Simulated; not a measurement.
# Al4Ag4, a composed functional: a self-consistent calculation at fixed positions

Program: an electronic-structure code (development build), plane waves with its own PAW datasets. The cell is strained, with displaced atoms. It was generated, and needn't be a real material.

## Input

Lengths are in Å, energies in eV and positions fractional. Keys for the starting density, mixing and convergence are left out.

```yaml
crystal:
  lattice:
    - [4.327453, 2.518177, 0.009249]
    - [-1.440106, 2.514058, -0.0017]
    - [-1.424807, 0.84094, 8.744547]
  atoms:
    - { symbol: Al, position: [0.187347, 0.464951, 0.125931] }
    - { symbol: Al, position: [0.689686, 0.944602, 0.128632] }
    - { symbol: Al, position: [0.329895, 0.071385, 0.876921] }
    - { symbol: Al, position: [0.805955, 0.560213, 0.877322] }
    - { symbol: Ag, position: [0.436034, 0.69683, 0.628827] }
    - { symbol: Ag, position: [0.945475, 0.197455, 0.636172] }
    - { symbol: Ag, position: [0.063137, 0.816218, 0.373187] }
    - { symbol: Ag, position: [0.560723, 0.31125, 0.364695] }
kpoints:
  mp_grid: { grid: [4, 6, 2], shift: [0.5, 0.5, 0.5] }
magnetization:
  spin_polarized: false
scf:
  occupations: { method: gaussian, width: 0.0127 }
  lower_state_search: "off"
hamiltonian:
  pseudopotentials: { kind: paw }
  xc: { exchange: { b88: 0.44, pbe: 0.56 }, correlation: pbe }
basis:
  ecutwfc: 420
```

## Result

- Free energy: -32548.7260 eV per cell, -4068.5907 eV per atom (its zero depends on the PAW datasets)
- Energy extrapolated to zero smearing: -32548.7259 eV per cell
- Valence electrons: 88
- k-points at the start of the run: 24
- Spin: not polarised

Electrons near each atom are the smooth valence density's integral over a sphere (radii in Å: Al 1.40, Ag 1.40). The spheres may overlap, only waves up to 11 Å⁻¹ are summed, and the values aren't ionic charges.

| Atom | Electrons |
|---|---|
| Al 1 | 2.20 |
| Al 2 | 2.25 |
| Al 3 | 2.22 |
| Al 4 | 2.22 |
| Ag 5 | 18.24 |
| Ag 6 | 18.22 |
| Ag 7 | 18.24 |
| Ag 8 | 18.25 |

Long-wave Fourier components of the smooth valence density, as its integral over the cell times exp(-iG·r), in electrons:

| h k l | d, Å | Re | Im |
|---|---|---|---|
| 0 0 1 | 8.747 | -41.6 | 0.13 |
| 1 0 0 | 4.986 | 0.04 | -1.00 |
| 1 0 -1 | 4.512 | -0.85 | 0.08 |
| 0 0 2 | 4.373 | -5.23 | 0.03 |
| 1 0 1 | 4.171 | 0.12 | 2.30 |
| 1 0 -2 | 3.448 | 0.78 | -0.66 |
| 1 0 2 | 3.148 | -0.42 | -1.15 |
| 0 0 3 | 2.916 | 37.9 | -0.46 |
| 0 1 0 | 2.859 | 0.28 | -0.13 |
| 0 1 1 | 2.858 | -0.36 | -0.71 |
| 1 0 -3 | 2.623 | -0.16 | 2.46 |
| 0 1 -1 | 2.596 | -0.14 | -0.66 |
| 0 1 2 | 2.593 | 0.27 | 2.51 |
| 1 1 0 | 2.503 | 29.0 | -1.22 |

This state isn't known to be the ground state.
